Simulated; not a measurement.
# CsCrP2S7, r2SCAN: a self-consistent calculation at fixed positions

Program: an electronic-structure code (development build), plane waves with its own PAW datasets. The cell is strained, with displaced atoms. It was generated, and needn't be a real material.

## Input

Lengths are in Å, energies in eV and positions fractional. Keys for the starting density, mixing and convergence are left out.

```yaml
crystal:
  lattice:
    - [4.27005, 4.847528, 0.132728]
    - [4.160271, -4.748782, 0.057308]
    - [0.725217, -0.042638, -6.814767]
  atoms:
    - { symbol: Cs, position: [0.90226, 0.088811, 0.013237] }
    - { symbol: Cr, position: [0.496924, 0.515565, 0.493336], spin: 3.0 }
    - { symbol: P, position: [0.954766, 0.659391, 0.587843] }
    - { symbol: P, position: [0.326294, 0.046067, 0.430907] }
    - { symbol: S, position: [0.671541, 0.647747, 0.765729] }
    - { symbol: S, position: [0.361687, 0.297311, 0.244318] }
    - { symbol: S, position: [0.838828, 0.510351, 0.348409] }
    - { symbol: S, position: [0.458732, 0.155902, 0.656174] }
    - { symbol: S, position: [0.172468, 0.569314, 0.70341] }
    - { symbol: S, position: [0.462456, 0.83845, 0.265383] }
    - { symbol: S, position: [0.00689, 0.0218, 0.514188] }
kpoints:
  mp_grid: { grid: [3, 3, 3], shift: [0.0, 0.0, 0.5] }
magnetization:
  spin_polarized: true
scf:
  occupations: { method: fermi_dirac }
hamiltonian:
  pseudopotentials: { kind: paw }
  xc: r2scan
basis:
  ecutwfc: 500
```

## Result

- Free energy: -16934.2800 eV per cell, -1539.4800 eV per atom (its zero depends on the PAW datasets)
- Energy extrapolated to zero smearing: -16934.2799 eV per cell
- Valence electrons: 75
- k-points at the start of the run: 14
- Spin: collinear
- Total spin moment of the cell: about 3.0 μB

Electrons near each atom are the smooth valence density's integral over a sphere (radii in Å: Cs 1.40, Cr 1.40, P 1.39, S 1.32). The spheres may overlap, only waves up to 11 Å⁻¹ are summed, and the values aren't ionic charges. The spin moments are the program's own, from other spheres that don't overlap.

| Atom | Electrons | Spin moment, μB |
|---|---|---|
| Cs 1 | 6.68 | 0.00 |
| Cr 2 | 13.29 | 2.71 |
| P 3 | 5.70 | 0.01 |
| P 4 | 5.91 | 0.01 |
| S 5 | 5.41 | -0.01 |
| S 6 | 5.62 | -0.01 |
| S 7 | 5.45 | -0.03 |
| S 8 | 5.62 | -0.01 |
| S 9 | 5.78 | 0.00 |
| S 10 | 5.44 | -0.02 |
| S 11 | 5.44 | 0.01 |

Long-wave Fourier components of the smooth valence density, as its integral over the cell times exp(-iG·r), in electrons:

| h k l | d, Å | Re | Im |
|---|---|---|---|
| 0 0 1 | 6.829 | -24.9 | -0.42 |
| 1 0 0 | 6.398 | -10.5 | -0.89 |
| 0 1 0 | 6.245 | -8.69 | 0.79 |
| 1 0 1 | 4.800 | 9.16 | 9.52 |
| 1 -1 0 | 4.797 | 14.7 | -3.93 |
| 0 1 1 | 4.783 | 8.08 | -7.19 |
| 1 0 -1 | 4.549 | 12.8 | 0.94 |
| 0 1 -1 | 4.452 | 16.3 | -0.23 |
| 1 1 0 | 4.201 | 5.02 | -2.10 |
| 1 -1 -1 | 3.953 | -8.75 | 9.85 |
| 1 -1 1 | 3.898 | -7.76 | 9.67 |
| 1 1 1 | 3.719 | -10.1 | 1.41 |
| 1 1 -1 | 3.451 | 1.27 | 1.21 |
| 0 0 2 | 3.414 | 4.69 | -1.25 |

This state isn't known to be the ground state.
